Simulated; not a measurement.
# O8Zn2Yb4Si2, r2SCAN: a self-consistent calculation at fixed positions

Program: an electronic-structure code (development build), plane waves with its own PAW datasets. The cell is disordered. It was generated, and needn't be a real material.

## Input

Lengths are in Å, energies in eV and positions fractional. Keys for the starting density, mixing and convergence are left out.

```yaml
crystal:
  lattice:
    - [6.711042, 0.850735, 0.267491]
    - [0.793418, 4.942669, 1.263542]
    - [-2.057947, -2.936852, 5.965336]
  atoms:
    - { symbol: O, position: [0.893709, 0.261853, 0.010233] }
    - { symbol: O, position: [0.683495, 0.89073, 0.604266] }
    - { symbol: O, position: [0.135035, 0.224457, 0.192038] }
    - { symbol: O, position: [0.306693, 0.422104, 0.353585] }
    - { symbol: Zn, position: [0.34429, 0.858124, 0.325028] }
    - { symbol: Zn, position: [0.123529, 0.249613, 0.489714] }
    - { symbol: O, position: [0.651529, 0.564907, 0.494018] }
    - { symbol: O, position: [0.542309, 0.222334, 0.305982] }
    - { symbol: O, position: [0.816078, 0.159643, 0.371682] }
    - { symbol: O, position: [0.990087, 0.015181, 0.220715] }
    - { symbol: Yb, position: [0.065106, 0.624279, 0.947697] }
    - { symbol: Yb, position: [0.738241, 0.689493, 0.216238] }
    - { symbol: Yb, position: [0.520209, 0.378179, 0.711077] }
    - { symbol: Yb, position: [0.342337, 0.005064, 0.896118] }
    - { symbol: Si, position: [0.925616, 0.145145, 0.672123] }
    - { symbol: Si, position: [0.096003, 0.723993, 0.53954] }
kpoints:
  mp_grid: { grid: [3, 4, 3], shift: [0.0, 0.5, 0.5] }
magnetization:
  spin_polarized: false
scf:
  occupations: { method: fermi_dirac }
  lower_state_search: standard
hamiltonian:
  pseudopotentials: { kind: paw }
  xc: r2scan
basis:
  ecutwfc: 500
```

## Result

- Free energy: -67681.3361 eV per cell, -4230.0835 eV per atom (its zero depends on the PAW datasets)
- Energy extrapolated to zero smearing: -67681.1311 eV per cell
- Valence electrons: 176
- k-points at the start of the run: 18
- Spin: not polarised

Electrons near each atom are the smooth valence density's integral over a sphere (radii in Å: O 0.95, Zn 1.40, Yb 1.40, Si 1.40). The spheres may overlap, only waves up to 11 Å⁻¹ are summed, and the values aren't ionic charges.

| Atom | Electrons |
|---|---|
| O 1 | 5.55 |
| O 2 | 5.51 |
| O 3 | 5.60 |
| O 4 | 5.57 |
| Zn 5 | 11.24 |
| Zn 6 | 11.92 |
| O 7 | 5.49 |
| O 8 | 5.48 |
| O 9 | 5.60 |
| O 10 | 5.63 |
| Yb 11 | 22.04 |
| Yb 12 | 22.06 |
| Yb 13 | 22.11 |
| Yb 14 | 22.17 |
| Si 15 | 3.68 |
| Si 16 | 3.55 |

Long-wave Fourier components of the smooth valence density, as its integral over the cell times exp(-iG·r), in electrons:

| h k l | d, Å | Re | Im |
|---|---|---|---|
| 0 0 1 | 6.520 | 6.03 | -8.62 |
| 1 0 0 | 6.267 | -5.12 | -8.76 |
| 1 0 -1 | 5.261 | 1.64 | 4.15 |
| 0 1 0 | 4.884 | -4.71 | -1.12 |
| 1 1 0 | 4.357 | -15.1 | -10.5 |
| 1 1 -1 | 4.347 | 3.30 | -12.7 |
| 0 1 -1 | 4.264 | -12.5 | 25.0 |
| 1 0 1 | 4.021 | 33.1 | -28.0 |
| 0 1 1 | 3.630 | 19.2 | 12.1 |
| 1 -1 0 | 3.490 | 8.34 | -23.1 |
| 1 0 -2 | 3.264 | -0.74 | -18.9 |
| 0 0 2 | 3.260 | -11.1 | 20.7 |
| 1 1 1 | 3.170 | -32.3 | 13.7 |
| 2 0 -1 | 3.167 | 3.43 | -17.2 |

This state isn't known to be the ground state.
